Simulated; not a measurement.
# Cl8Ge4O4, PBE: a self-consistent calculation at fixed positions

Program: an electronic-structure code (development build), plane waves with its own PAW datasets. The cell is a known structure type with other elements put in, at an estimated volume. It was generated, and needn't be a real material.

## Input

Lengths are in Å, energies in eV and positions fractional. Keys for the starting density, mixing and convergence are left out.

```yaml
crystal:
  lattice:
    - [6.089369, 0.0, 0.0]
    - [2.451078, 7.859856, 0.0]
    - [1.273016, 1.495702, 8.066724]
  atoms:
    - { symbol: Cl, position: [0.43066, 0.71593, 0.10029] }
    - { symbol: Cl, position: [0.56934, 0.28407, 0.89971] }
    - { symbol: Cl, position: [0.87425, 0.87701, 0.2133] }
    - { symbol: Cl, position: [0.12575, 0.12299, 0.7867] }
    - { symbol: Ge, position: [0.10898, 0.68544, 0.10997] }
    - { symbol: Ge, position: [0.89102, 0.31456, 0.89003] }
    - { symbol: Cl, position: [0.28644, 0.11746, 0.32896] }
    - { symbol: Cl, position: [0.71356, 0.88254, 0.67104] }
    - { symbol: Cl, position: [0.74308, 0.33492, 0.42029] }
    - { symbol: Cl, position: [0.25692, 0.66508, 0.57971] }
    - { symbol: Ge, position: [0.02172, 0.32315, 0.24929] }
    - { symbol: Ge, position: [0.97828, 0.67685, 0.75071] }
    - { symbol: O, position: [0.1017, 0.499, 0.2232] }
    - { symbol: O, position: [0.8983, 0.501, 0.7768] }
    - { symbol: O, position: [0.0475, 0.6963, 0.9248] }
    - { symbol: O, position: [0.9525, 0.3037, 0.0752] }
kpoints:
  mp_grid: { grid: [3, 3, 3], shift: [0.5, 0.0, 0.0] }
magnetization:
  spin_polarized: false
scf:
  occupations: { method: fermi_dirac, width: 0.0712 }
  lower_state_search: "off"
hamiltonian:
  pseudopotentials: { kind: paw }
  xc: pbe
basis:
  ecutwfc: 420
```

## Result

- Free energy: -28090.5371 eV per cell, -1755.6586 eV per atom (its zero depends on the PAW datasets)
- Energy extrapolated to zero smearing: -28090.5371 eV per cell
- Valence electrons: 136
- k-points at the start of the run: 14
- Spin: not polarised

Electrons near each atom are the smooth valence density's integral over a sphere (radii in Å: Cl 1.28, Ge 1.40, O 0.95). The spheres may overlap, only waves up to 11 Å⁻¹ are summed, and the values aren't ionic charges.

| Atom | Electrons |
|---|---|
| Cl 1 | 6.34 |
| Cl 2 | 6.34 |
| Cl 3 | 6.34 |
| Cl 4 | 6.34 |
| Ge 5 | 15.52 |
| Ge 6 | 15.52 |
| Cl 7 | 6.34 |
| Cl 8 | 6.34 |
| Cl 9 | 6.34 |
| Cl 10 | 6.34 |
| Ge 11 | 15.54 |
| Ge 12 | 15.54 |
| O 13 | 6.07 |
| O 14 | 6.07 |
| O 15 | 6.09 |
| O 16 | 6.09 |

Long-wave Fourier components of the smooth valence density, as its integral over the cell times exp(-iG·r), in electrons:

| h k l | d, Å | Re | Im |
|---|---|---|---|
| 0 0 1 | 8.067 | 28.2 | 0.00 |
| 0 1 0 | 7.728 | -27.6 | 0.00 |
| 0 1 1 | 6.171 | -21.3 | 0.00 |
| 1 0 0 | 5.787 | 57.1 | 0.00 |
| 1 1 0 | 5.396 | -8.45 | 0.00 |
| 0 1 -1 | 5.133 | -1.83 | 0.00 |
| 1 1 1 | 5.013 | -1.75 | 0.00 |
| 1 0 1 | 4.929 | 3.10 | 0.00 |
| 1 0 -1 | 4.504 | 36.0 | 0.00 |
| 1 -1 0 | 4.122 | -36.6 | 0.00 |
| 1 1 -1 | 4.095 | 9.46 | 0.00 |
| 0 0 2 | 4.033 | -27.1 | 0.00 |
| 0 1 2 | 3.877 | 37.6 | 0.00 |
| 0 2 0 | 3.864 | -37.3 | 0.00 |

This state isn't known to be the ground state.
